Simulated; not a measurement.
# SeLa, r2SCAN: a self-consistent calculation at fixed positions

Program: an electronic-structure code (development build), plane waves with its own PAW datasets. The cell is a known structure type with other elements put in, at an estimated volume. It was generated, and needn't be a real material.

## Input

Lengths are in Å, energies in eV and positions fractional. Keys for the starting density, mixing and convergence are left out.

```yaml
crystal:
  lattice:
    - [0.0, 3.04822, 3.04822]
    - [3.04822, 0.0, 3.04822]
    - [3.04822, 3.04822, 0.0]
  atoms:
    - { symbol: Se, position: [0.5, 0.5, 0.5] }
    - { symbol: La, position: [0.0, 0.0, 0.0] }
kpoints:
  mp_grid: { grid: [5, 5, 5], shift: [0.0, 0.0, 0.0] }
magnetization:
  spin_polarized: false
scf:
  occupations: { method: fermi_dirac, width: 0.1301 }
  lower_state_search: "off"
hamiltonian:
  pseudopotentials: { kind: paw }
  xc: r2scan
basis:
  ecutwfc: 500
```

## Result

- Free energy: -11747.3605 eV per cell, -5873.6803 eV per atom (its zero depends on the PAW datasets)
- Energy extrapolated to zero smearing: -11747.3301 eV per cell
- Valence electrons: 27
- k-points at the start of the run: 10
- Spin: not polarised

Electrons near each atom are the smooth valence density's integral over a sphere (radii in Å: Se 1.40, La 1.40). The spheres may overlap, only waves up to 11 Å⁻¹ are summed, and the values aren't ionic charges.

| Atom | Electrons |
|---|---|
| Se 1 | 15.19 |
| La 2 | 8.20 |

Long-wave Fourier components of the smooth valence density, as its integral over the cell times exp(-iG·r), in electrons:

| h k l | d, Å | Re | Im |
|---|---|---|---|
| 0 0 1 | 3.520 | -6.97 | 0.00 |
| 0 1 0 | 3.520 | -6.97 | 0.00 |
| 1 0 0 | 3.520 | -6.97 | 0.00 |
| 1 1 1 | 3.520 | -6.97 | 0.00 |
| 0 1 1 | 3.048 | 15.1 | 0.00 |
| 1 0 1 | 3.048 | 15.1 | 0.00 |
| 1 1 0 | 3.048 | 15.1 | 0.00 |
| 0 1 -1 | 2.155 | 10.2 | 0.00 |
| 1 0 -1 | 2.155 | 10.2 | 0.00 |
| 1 1 2 | 2.155 | 10.2 | 0.00 |
| 1 2 1 | 2.155 | 10.2 | 0.00 |
| 1 -1 0 | 2.155 | 10.2 | 0.00 |
| 2 1 1 | 2.155 | 10.2 | 0.00 |
| 0 1 2 | 1.838 | -6.08 | 0.00 |

This state isn't known to be the ground state.
